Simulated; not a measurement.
# Zn2Au2Yb, r2SCANh: a self-consistent calculation at fixed positions

Program: an electronic-structure code (development build), plane waves with its own PAW datasets. The cell is a known structure type with other elements put in, at an estimated volume. It was generated, and needn't be a real material.

## Input

Lengths are in Å, energies in eV and positions fractional. Keys for the starting density, mixing and convergence are left out.

```yaml
crystal:
  lattice:
    - [0.0, 4.097926, 0.0]
    - [4.097926, 0.0, 0.0]
    - [2.048963, 2.048963, -5.544443]
  atoms:
    - { symbol: Zn, position: [0.3863, 0.3863, 0.2274] }
    - { symbol: Zn, position: [0.6137, 0.6137, 0.7726] }
    - { symbol: Au, position: [0.75, 0.25, 0.5] }
    - { symbol: Au, position: [0.25, 0.75, 0.5] }
    - { symbol: Yb, position: [0.0, 0.0, 0.0] }
kpoints:
  mp_grid: { grid: [3, 3, 2], shift: [0, 0, 0] }
magnetization:
  spin_polarized: false
scf:
  occupations: { method: fermi_dirac, width: 0.053 }
hamiltonian:
  pseudopotentials: { kind: paw }
  xc: r2scanh
basis:
  ecutwfc: 500
```

## Result

The hybrid ran on the mesh above. Its free energy and density were then corrected to a 5×5×3 mesh, by adding the change that an r2SCAN run showed between the two meshes.

- Free energy: -46780.5084 eV per cell, -9356.1017 eV per atom (its zero depends on the PAW datasets)
- Valence electrons: 86
- k-points at the start of the run: 8
- Spin: not polarised

Electrons near each atom are the smooth valence density's integral over a sphere (radii in Å: Zn 1.40, Au 1.40, Yb 1.40). The spheres may overlap, only waves up to 11 Å⁻¹ are summed, and the values aren't ionic charges.

| Atom | Electrons |
|---|---|
| Zn 1 | 11.55 |
| Zn 2 | 11.55 |
| Au 3 | 18.06 |
| Au 4 | 18.06 |
| Yb 5 | 22.06 |

Long-wave Fourier components of the smooth valence density, as its integral over the cell times exp(-iG·r), in electrons:

| h k l | d, Å | Re | Im |
|---|---|---|---|
| 0 0 1 | 5.544 | -8.70 | 0.00 |
| 0 1 0 | 3.844 | 4.22 | 0.00 |
| 0 1 1 | 3.844 | 4.22 | 0.00 |
| 1 0 0 | 3.844 | 4.22 | 0.00 |
| 1 0 1 | 3.844 | 4.22 | 0.00 |
| 1 1 1 | 2.898 | 9.98 | 0.00 |
| 1 -1 0 | 2.898 | 9.97 | 0.00 |
| 0 0 2 | 2.772 | 21.9 | 0.00 |
| 0 1 2 | 2.745 | 24.2 | 0.00 |
| 0 1 -1 | 2.745 | 24.2 | 0.00 |
| 1 0 2 | 2.745 | 24.2 | 0.00 |
| 1 0 -1 | 2.745 | 24.2 | 0.00 |
| 1 1 0 | 2.568 | 37.2 | 0.00 |
| 1 1 2 | 2.568 | 37.2 | 0.00 |

This state isn't known to be the ground state.
